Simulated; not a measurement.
# Sb2Yb2Pd2, a composed functional: a self-consistent calculation at fixed positions

Program: an electronic-structure code (development build), plane waves with its own PAW datasets. The cell is strained, with displaced atoms. It was generated, and needn't be a real material.

## Input

Lengths are in Å, energies in eV and positions fractional. Keys for the starting density, mixing and convergence are left out.

```yaml
crystal:
  lattice:
    - [-3.259243, 0.034208, 3.13046]
    - [3.226365, -0.044273, 3.097582]
    - [-0.078481, 6.217805, -0.010065]
  atoms:
    - { symbol: Sb, position: [0.99573, 0.97797, 0.514305] }
    - { symbol: Sb, position: [0.490012, 0.494153, 0.012383] }
    - { symbol: Yb, position: [0.005741, 0.019079, 0.047306] }
    - { symbol: Yb, position: [0.511004, 0.530347, 0.493539] }
    - { symbol: Pd, position: [0.985138, 0.500965, 0.26268] }
    - { symbol: Pd, position: [0.499327, 0.015547, 0.745281] }
kpoints:
  mp_grid: { grid: [4, 4, 3], shift: [0.5, 0.5, 0.0] }
magnetization:
  spin_polarized: false
scf:
  occupations: { method: fermi_dirac, width: 0.0306 }
  lower_state_search: "off"
hamiltonian:
  pseudopotentials: { kind: paw }
  xc: { exchange: { slater: 0.17, rpbe: 0.83 }, correlation: pbesol }
basis:
  ecutwfc: 420
```

## Result

- Free energy: -54381.1636 eV per cell, -9063.5273 eV per atom (its zero depends on the PAW datasets)
- Energy extrapolated to zero smearing: -54381.1421 eV per cell
- Valence electrons: 114
- k-points at the start of the run: 24
- Spin: not polarised

Electrons near each atom are the smooth valence density's integral over a sphere (radii in Å: Sb 1.40, Yb 1.40, Pd 1.40). The spheres may overlap, only waves up to 11 Å⁻¹ are summed, and the values aren't ionic charges.

| Atom | Electrons |
|---|---|
| Sb 1 | 13.39 |
| Sb 2 | 13.33 |
| Yb 3 | 22.30 |
| Yb 4 | 22.33 |
| Pd 5 | 17.77 |
| Pd 6 | 17.58 |

Long-wave Fourier components of the smooth valence density, as its integral over the cell times exp(-iG·r), in electrons:

| h k l | d, Å | Re | Im |
|---|---|---|---|
| 0 0 1 | 6.216 | -2.69 | -6.98 |
| 1 0 0 | 4.515 | -0.01 | 1.56 |
| 0 1 0 | 4.468 | 0.02 | 1.20 |
| 1 0 1 | 3.679 | 15.5 | -32.5 |
| 0 1 -1 | 3.662 | 14.7 | -31.1 |
| 1 0 -1 | 3.628 | 13.3 | 26.5 |
| 0 1 1 | 3.595 | 16.1 | 16.3 |
| 1 -1 0 | 3.242 | 28.4 | 0.23 |
| 1 1 0 | 3.114 | 27.1 | -4.44 |
| 0 0 2 | 3.108 | 24.8 | -9.91 |
| 1 -1 1 | 2.904 | 1.27 | -4.68 |
| 1 -1 -1 | 2.846 | 0.06 | 5.89 |
| 1 1 -1 | 2.788 | 3.86 | 6.33 |
| 1 1 1 | 2.780 | -1.96 | -3.91 |

This state isn't known to be the ground state.
